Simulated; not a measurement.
# Na2Fe2O4, r2SCAN: a self-consistent calculation at fixed positions

Program: an electronic-structure code (development build), plane waves with its own PAW datasets. The cell matches entry 1010644 of the Crystallography Open Database, at 1.032 times its volume per atom.

## Input

Lengths are in Å, energies in eV and positions fractional. Keys for the starting density, mixing and convergence are left out.

```yaml
crystal:
  lattice:
    - [10.47354895, 2.93707823, 0.0]
    - [0.8236442, -2.93707823, 0.0]
    - [4.82495237, 1.35305613, 2.60685258]
  atoms:
    - { symbol: Na, position: [0.0, 0.0, 0.0] }
    - { symbol: Na, position: [0.5, 0.5, 0.0] }
    - { symbol: Fe, position: [0.0, 0.5, 0.5] }
    - { symbol: Fe, position: [0.5, 0.0, 0.5] }
    - { symbol: O, position: [0.222, 0.0, 0.222] }
    - { symbol: O, position: [0.722, 0.5, 0.222] }
    - { symbol: O, position: [0.278, 0.5, 0.778] }
    - { symbol: O, position: [0.778, 0.0, 0.778] }
kpoints:
  mp_grid: { grid: [4, 6, 7], shift: [0.0, 0.0, 0.0] }
magnetization:
  spin_polarized: true
scf:
  occupations: { method: fermi_dirac }
hamiltonian:
  pseudopotentials: { kind: paw }
  xc: r2scan
basis:
  ecutwfc: 500
```

## Result

- Free energy: -14225.7664 eV per cell, -1778.2208 eV per atom (its zero depends on the PAW datasets)
- Energy extrapolated to zero smearing: -14225.7645 eV per cell
- Valence electrons: 74
- k-points at the start of the run: 86 (the crystal's symmetry wasn't imposed)
- Spin: collinear
- Total spin moment of the cell: about 0.0 μB

Electrons near each atom are the smooth valence density's integral over a sphere (radii in Å: Na 1.40, Fe 1.40, O 0.95). The spheres may overlap, only waves up to 11 Å⁻¹ are summed, and the values aren't ionic charges. The spin moments are the program's own, from other spheres that don't overlap.

| Atom | Electrons | Spin moment, μB |
|---|---|---|
| Na 1 | 8.36 | -0.01 |
| Na 2 | 8.36 | 0.01 |
| Fe 3 | 16.21 | 3.81 |
| Fe 4 | 16.21 | -3.81 |
| O 5 | 5.79 | 0.09 |
| O 6 | 5.79 | -0.09 |
| O 7 | 5.79 | -0.09 |
| O 8 | 5.79 | 0.09 |

Long-wave Fourier components of the smooth valence density, as its integral over the cell times exp(-iG·r), in electrons:

| h k l | d, Å | Re | Im |
|---|---|---|---|
| 2 0 1 | 5.367 | -23.4 | 0.00 |
| 4 0 2 | 2.683 | 25.2 | 0.00 |
| 1 1 0 | 2.607 | -5.16 | 0.00 |
| 0 0 1 | 2.607 | -5.15 | 0.00 |
| 1 -1 0 | 2.607 | -5.16 | 0.00 |
| 1 -1 1 | 2.510 | 17.4 | 0.00 |
| 2 0 0 | 2.510 | 17.5 | 0.00 |
| 1 1 1 | 2.510 | 17.4 | 0.00 |
| 3 1 1 | 2.209 | 40.4 | 0.00 |
| 2 0 2 | 2.209 | 40.3 | 0.00 |
| 3 -1 1 | 2.209 | 40.4 | 0.00 |
| 4 0 1 | 2.042 | 3.35 | 0.00 |
| 3 1 2 | 2.042 | 3.38 | 0.00 |
| 3 -1 2 | 2.042 | 3.38 | 0.00 |

This state isn't known to be the ground state.
